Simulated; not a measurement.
# V2F4, PBE +U: a self-consistent calculation at fixed positions

Program: an electronic-structure code (development build), plane waves with its own PAW datasets. The cell is a known structure type with other elements put in, at an estimated volume. It was generated, and needn't be a real material.

## Input

Lengths are in Å, energies in eV and positions fractional. Keys for the starting density, mixing and convergence are left out.

```yaml
crystal:
  lattice:
    - [5.02455697, 0.0, 0.0]
    - [0.0, 5.02455697, 0.0]
    - [0.0, 0.0, 3.30290095]
  atoms:
    - { symbol: V, position: [0.0, 0.0, 0.0], spin: 3.0 }
    - { symbol: V, position: [0.5, 0.5, 0.5], spin: -3.0 }
    - { symbol: F, position: [0.304, 0.304, 0.0] }
    - { symbol: F, position: [0.696, 0.696, 0.0] }
    - { symbol: F, position: [0.804, 0.196, 0.5] }
    - { symbol: F, position: [0.196, 0.804, 0.5] }
kpoints:
  mp_grid: { grid: [4, 4, 5], shift: [0.0, 0.0, 0.0] }
magnetization:
  spin_polarized: true
scf:
  occupations: { method: fermi_dirac }
hamiltonian:
  pseudopotentials: { kind: paw }
  xc: pbe
  hubbard:
    projectors: all-electron-ortho-atomic
    sites: [{ species: V, l: d, u_eff: 6.97 }]
basis:
  ecutwfc: 420
```

## Result

- Free energy: -9058.8638 eV per cell, -1509.8106 eV per atom (its zero depends on the PAW datasets)
- Energy extrapolated to zero smearing: -9058.8638 eV per cell
- Valence electrons: 54
- k-points at the start of the run: 21
- Spin: collinear
- Total spin moment of the cell: about 0.0 μB

Electrons near each atom are the smooth valence density's integral over a sphere (radii in Å: V 1.40, F 0.96). The spheres may overlap, only waves up to 11 Å⁻¹ are summed, and the values aren't ionic charges. The spin moments are the program's own, from other spheres that don't overlap.

| Atom | Electrons | Spin moment, μB |
|---|---|---|
| V 1 | 11.86 | 2.35 |
| V 2 | 11.86 | -2.35 |
| F 3 | 6.74 | 0.00 |
| F 4 | 6.74 | 0.00 |
| F 5 | 6.74 | 0.00 |
| F 6 | 6.74 | 0.00 |

Long-wave Fourier components of the smooth valence density, as its integral over the cell times exp(-iG·r), in electrons:

| h k l | d, Å | Re | Im |
|---|---|---|---|
| 1 1 0 | 3.553 | 20.9 | 0.00 |
| 1 -1 0 | 3.553 | 20.9 | 0.00 |
| 0 1 1 | 2.760 | 8.73 | 0.00 |
| 0 1 -1 | 2.760 | 8.73 | 0.00 |
| 1 0 1 | 2.760 | 8.73 | 0.00 |
| 1 0 -1 | 2.760 | 8.73 | 0.00 |
| 0 2 0 | 2.512 | -0.64 | 0.00 |
| 2 0 0 | 2.512 | -0.64 | 0.00 |
| 1 1 1 | 2.419 | -17.0 | 0.00 |
| 1 1 -1 | 2.419 | -17.0 | 0.00 |
| 1 -1 1 | 2.419 | 17.0 | 0.00 |
| 1 -1 -1 | 2.419 | 17.0 | 0.00 |
| 1 2 0 | 2.247 | 10.6 | 0.00 |
| 1 -2 0 | 2.247 | -10.6 | 0.00 |

This state isn't known to be the ground state.
